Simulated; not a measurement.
# MnO6MoBa2, r2SCAN: a self-consistent calculation at fixed positions

Program: an electronic-structure code (development build), plane waves with its own PAW datasets. The cell is a slab in vacuum. It was generated, and needn't be a real material.

## Input

Lengths are in Å, energies in eV and positions fractional. Keys for the starting density, mixing and convergence are left out.

```yaml
crystal:
  lattice:
    - [5.674203, 0.0, 0.0]
    - [-2.670595, -5.122242, 0.0]
    - [0.0, 0.0, 20.47031717]
  atoms:
    - { symbol: Mn, position: [0.701161, 0.324439, 0.58476462] }
    - { symbol: O, position: [0.239971, 0.791948, 0.42128809] }
    - { symbol: O, position: [0.679813, 0.783028, 0.42154358] }
    - { symbol: O, position: [0.543837, 0.509037, 0.53452231] }
    - { symbol: O, position: [0.055919, 0.500529, 0.52441825] }
    - { symbol: O, position: [0.199614, 0.316736, 0.41523538] }
    - { symbol: O, position: [0.523543, 0.957359, 0.52328314] }
    - { symbol: Mo, position: [0.37442, 0.643421, 0.47203651] }
    - { symbol: Ba, position: [0.069661, 0.981207, 0.52816241] }
    - { symbol: Ba, position: [0.718068, 0.304486, 0.41774102] }
kpoints:
  mp_grid: { grid: [4, 4, 1], shift: [0.0, 0.0, 0.0] }
magnetization:
  spin_polarized: false
scf:
  occupations: { method: fermi_dirac, width: 0.0203 }
  lower_state_search: "off"
hamiltonian:
  pseudopotentials: { kind: paw }
  xc: r2scan
efield:
  axis: 3
  dipole_correction: true
basis:
  ecutwfc: 500
```

## Result

- Free energy: -24213.2633 eV per cell, -2421.3263 eV per atom (its zero depends on the PAW datasets)
- Energy extrapolated to zero smearing: -24213.2536 eV per cell
- Valence electrons: 85
- k-points at the start of the run: 10
- Spin: not polarised

Electrons near each atom are the smooth valence density's integral over a sphere (radii in Å: Mn 1.40, O 0.95, Mo 1.40, Ba 1.40). The spheres may overlap, only waves up to 11 Å⁻¹ are summed, and the values aren't ionic charges.

| Atom | Electrons |
|---|---|
| Mn 1 | 14.13 |
| O 2 | 5.79 |
| O 3 | 5.69 |
| O 4 | 5.70 |
| O 5 | 5.71 |
| O 6 | 5.60 |
| O 7 | 5.72 |
| Mo 8 | 14.08 |
| Ba 9 | 7.36 |
| Ba 10 | 7.33 |

Long-wave Fourier components of the smooth valence density, as its integral over the cell times exp(-iG·r), in electrons:

| h k l | d, Å | Re | Im |
|---|---|---|---|
| 0 0 1 | 20.470 | -77.7 | -3.69 |
| 0 0 2 | 10.235 | 58.3 | 5.74 |
| 0 0 3 | 6.823 | -32.9 | -5.15 |
| 0 1 0 | 5.122 | -13.7 | -0.75 |
| 0 0 4 | 5.118 | 8.78 | 2.00 |
| 1 0 0 | 5.031 | -12.8 | 2.64 |
| 0 1 1 | 4.969 | 18.8 | -1.92 |
| 0 1 -1 | 4.969 | 5.96 | 0.20 |
| 1 -1 0 | 4.895 | -11.9 | 3.38 |
| 1 0 1 | 4.886 | 4.75 | -1.34 |
| 1 0 -1 | 4.886 | 19.0 | -0.89 |
| 1 -1 1 | 4.761 | 18.0 | -7.27 |
| 1 -1 -1 | 4.761 | 2.83 | -1.06 |
| 0 1 2 | 4.581 | -20.2 | 6.63 |

This state isn't known to be the ground state.
